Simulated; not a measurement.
# Si3O6, PBE: a self-consistent calculation at fixed positions

Program: an electronic-structure code (development build), plane waves with its own PAW datasets. The cell is a slab in vacuum. It was generated, and needn't be a real material.

## Input

Lengths are in Å, energies in eV and positions fractional. Keys for the starting density, mixing and convergence are left out.

```yaml
crystal:
  lattice:
    - [5.075655, 0.0, 0.0]
    - [0.1173, -5.729688, 0.0]
    - [0.0, 0.0, 12.887109]
  atoms:
    - { symbol: Si, position: [0.139104, 0.027552, 0.237982] }
    - { symbol: Si, position: [0.385867, 0.344746, 0.062765] }
    - { symbol: Si, position: [0.898173, 0.670241, 0.064486] }
    - { symbol: O, position: [0.941038, 0.223229, 0.300683] }
    - { symbol: O, position: [0.160688, 0.508889, 0.039338] }
    - { symbol: O, position: [0.305771, 0.885756, 0.301002] }
    - { symbol: O, position: [0.333305, 0.197699, 0.156957] }
    - { symbol: O, position: [0.632507, 0.51162, 0.092039] }
    - { symbol: O, position: [0.949985, 0.857444, 0.16263] }
kpoints:
  mp_grid: { grid: [4, 3, 1], shift: [0.0, 0.5, 0.0] }
magnetization:
  spin_polarized: false
scf:
  occupations: { method: fermi_dirac }
  lower_state_search: "off"
hamiltonian:
  pseudopotentials: { kind: paw }
  xc: pbe
basis:
  ecutwfc: 420
```

## Result

- Free energy: -5309.1936 eV per cell, -589.9104 eV per atom (its zero depends on the PAW datasets)
- Energy extrapolated to zero smearing: -5309.0417 eV per cell
- Valence electrons: 48
- k-points at the start of the run: 7
- Spin: not polarised

Electrons near each atom are the smooth valence density's integral over a sphere (radii in Å: Si 1.40, O 0.95). The spheres may overlap, only waves up to 11 Å⁻¹ are summed, and the values aren't ionic charges.

| Atom | Electrons |
|---|---|
| Si 1 | 7.32 |
| Si 2 | 7.21 |
| Si 3 | 5.41 |
| O 4 | 5.48 |
| O 5 | 6.03 |
| O 6 | 5.80 |
| O 7 | 5.94 |
| O 8 | 5.87 |
| O 9 | 5.82 |

Long-wave Fourier components of the smooth valence density, as its integral over the cell times exp(-iG·r), in electrons:

| h k l | d, Å | Re | Im |
|---|---|---|---|
| 0 0 1 | 12.887 | 20.0 | -32.6 |
| 0 0 2 | 6.444 | -5.67 | -15.7 |
| 0 1 0 | 5.730 | -0.78 | -2.27 |
| 0 1 1 | 5.236 | -13.2 | -5.67 |
| 0 1 -1 | 5.236 | -8.40 | 6.90 |
| 1 0 0 | 5.075 | 6.39 | -8.73 |
| 1 0 1 | 4.722 | -5.89 | -7.18 |
| 1 0 -1 | 4.722 | 6.19 | 3.08 |
| 0 0 3 | 4.296 | 2.22 | -5.80 |
| 0 1 2 | 4.282 | -15.4 | 8.94 |
| 0 1 -2 | 4.282 | -16.4 | -4.55 |
| 1 0 2 | 3.987 | -3.28 | 3.71 |
| 1 0 -2 | 3.987 | -3.82 | 0.82 |
| 1 1 0 | 3.838 | 1.10 | -2.07 |

This state isn't known to be the ground state.
